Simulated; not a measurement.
# Yb2Cs2H4O8, r2SCAN: a self-consistent calculation at fixed positions

Program: an electronic-structure code (development build), plane waves with its own PAW datasets. The cell is a known structure type with other elements put in, at an estimated volume. It was generated, and needn't be a real material.

## Input

Lengths are in Å, energies in eV and positions fractional. Keys for the starting density, mixing and convergence are left out.

```yaml
crystal:
  lattice:
    - [0.0, 5.625439, 3.987409]
    - [0.0, -5.625439, 3.987409]
    - [5.834689, 0.0, -3.987409]
  atoms:
    - { symbol: Yb, position: [0.0, 0.0, 0.0] }
    - { symbol: Yb, position: [0.75, 0.25, 0.5] }
    - { symbol: Cs, position: [0.4877, 0.4877, 0.0] }
    - { symbol: Cs, position: [0.2377, 0.7377, 0.5] }
    - { symbol: H, position: [0.0057, 0.6463, 0.9194] }
    - { symbol: H, position: [0.7269, 0.0863, 0.0806] }
    - { symbol: H, position: [0.8363, 0.9769, 0.5806] }
    - { symbol: H, position: [0.3963, 0.2557, 0.4194] }
    - { symbol: O, position: [0.2167, 0.2729, 0.2388] }
    - { symbol: O, position: [0.0341, 0.9779, 0.7612] }
    - { symbol: O, position: [0.7279, 0.2841, 0.2612] }
    - { symbol: O, position: [0.0229, 0.4667, 0.7388] }
    - { symbol: O, position: [0.0244, 0.7852, 0.0554] }
    - { symbol: O, position: [0.7298, 0.969, 0.9446] }
    - { symbol: O, position: [0.719, 0.9798, 0.4446] }
    - { symbol: O, position: [0.5352, 0.2744, 0.5554] }
kpoints:
  mp_grid: { grid: [3, 3, 3], shift: [0.0, 0.0, 0.0] }
magnetization:
  spin_polarized: false
scf:
  occupations: { method: fermi_dirac }
  lower_state_search: standard
hamiltonian:
  pseudopotentials: { kind: paw }
  xc: r2scan
basis:
  ecutwfc: 500
```

## Result

- Free energy: -43582.4627 eV per cell, -2723.9039 eV per atom (its zero depends on the PAW datasets)
- Energy extrapolated to zero smearing: -43581.9788 eV per cell
- Valence electrons: 118
- k-points at the start of the run: 8
- Spin: not polarised

Electrons near each atom are the smooth valence density's integral over a sphere (radii in Å: Yb 1.40, Cs 1.40, H 0.66, O 0.95). The spheres may overlap, only waves up to 11 Å⁻¹ are summed, and the values aren't ionic charges.

| Atom | Electrons |
|---|---|
| Yb 1 | 25.31 |
| Yb 2 | 25.31 |
| Cs 3 | 6.69 |
| Cs 4 | 6.69 |
| H 5 | 0.90 |
| H 6 | 0.90 |
| H 7 | 0.90 |
| H 8 | 0.90 |
| O 9 | 5.76 |
| O 10 | 5.76 |
| O 11 | 5.76 |
| O 12 | 5.76 |
| O 13 | 6.04 |
| O 14 | 6.04 |
| O 15 | 6.04 |
| O 16 | 6.04 |

Long-wave Fourier components of the smooth valence density, as its integral over the cell times exp(-iG·r), in electrons:

| h k l | d, Å | Re | Im |
|---|---|---|---|
| 0 1 0 | 5.683 | 24.6 | -25.4 |
| 0 1 -1 | 5.683 | 25.4 | 24.6 |
| 1 0 0 | 5.683 | 25.4 | 24.6 |
| 1 0 -1 | 5.683 | 24.6 | -25.4 |
| 1 -1 1 | 4.050 | 48.7 | 0.00 |
| 1 -1 -1 | 4.050 | 48.7 | 0.00 |
| 0 1 1 | 3.339 | 9.35 | 24.4 |
| 1 0 1 | 3.339 | 24.4 | -9.35 |
| 0 1 -2 | 3.339 | 24.4 | -9.35 |
| 1 0 -2 | 3.339 | 9.35 | 24.4 |
| 1 1 0 | 3.292 | 41.7 | 19.7 |
| 1 1 -2 | 3.292 | 41.7 | 19.7 |
| 1 -2 0 | 3.259 | 24.3 | -8.07 |
| 1 -2 1 | 3.259 | 8.07 | 24.3 |

This state isn't known to be the ground state.
